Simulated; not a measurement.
# PbMg2Ag2InLa, r2SCAN: a self-consistent calculation at fixed positions

Program: an electronic-structure code (development build), plane waves with its own PAW datasets. The cell is a stack of two films. It was generated, and needn't be a real material.

## Input

Lengths are in Å, energies in eV and positions fractional. Keys for the starting density, mixing and convergence are left out.

```yaml
crystal:
  lattice:
    - [5.031808, -0.089216, -0.027219]
    - [2.593167, -4.437506, 0.067488]
    - [-0.046521, -0.160051, 8.680711]
  atoms:
    - { symbol: Pb, position: [0.586397, 0.509608, 0.234299] }
    - { symbol: Mg, position: [0.860827, 0.852228, 0.315423] }
    - { symbol: Mg, position: [0.34816, 0.03788, 0.097515] }
    - { symbol: Ag, position: [0.856904, 0.317387, 0.898188] }
    - { symbol: Ag, position: [0.231256, 0.645374, 0.654564] }
    - { symbol: In, position: [0.529505, 0.982021, 0.803148] }
    - { symbol: La, position: [0.867559, 0.277111, 0.525325] }
kpoints:
  mp_grid: { grid: [4, 4, 2], shift: [0.5, 0.5, 0.5] }
magnetization:
  spin_polarized: false
scf:
  occupations: { method: fermi_dirac }
  lower_state_search: "off"
hamiltonian:
  pseudopotentials: { kind: paw }
  xc: r2scan
basis:
  ecutwfc: 500
```

## Result

- Free energy: -42856.4688 eV per cell, -6122.3527 eV per atom (its zero depends on the PAW datasets)
- Energy extrapolated to zero smearing: -42856.4148 eV per cell
- Valence electrons: 96
- k-points at the start of the run: 16
- Spin: not polarised

Electrons near each atom are the smooth valence density's integral over a sphere (radii in Å: Pb 1.40, Mg 1.40, Ag 1.40, In 1.40, La 1.40). The spheres may overlap, only waves up to 11 Å⁻¹ are summed, and the values aren't ionic charges.

| Atom | Electrons |
|---|---|
| Pb 1 | 12.31 |
| Mg 2 | 8.92 |
| Mg 3 | 8.99 |
| Ag 4 | 18.00 |
| Ag 5 | 18.05 |
| In 6 | 11.41 |
| La 7 | 8.29 |

Long-wave Fourier components of the smooth valence density, as its integral over the cell times exp(-iG·r), in electrons:

| h k l | d, Å | Re | Im |
|---|---|---|---|
| 0 0 1 | 8.676 | 4.05 | 11.7 |
| 1 1 0 | 4.432 | 12.9 | -10.6 |
| 0 1 0 | 4.389 | -4.66 | -1.82 |
| 0 0 2 | 4.338 | -15.3 | 0.82 |
| 1 0 0 | 4.298 | -2.04 | 8.09 |
| 0 1 1 | 3.976 | 11.3 | -17.3 |
| 1 1 1 | 3.961 | -12.5 | -17.8 |
| 1 1 -1 | 3.934 | -8.48 | -21.4 |
| 1 0 -1 | 3.895 | -16.6 | 1.59 |
| 0 1 -1 | 3.859 | 4.04 | -13.6 |
| 1 0 1 | 3.809 | 2.88 | 11.6 |
| 0 1 2 | 3.144 | 15.3 | -11.2 |
| 1 1 2 | 3.113 | 7.54 | -18.0 |
| 1 0 -2 | 3.097 | 42.8 | -9.68 |

This state isn't known to be the ground state.
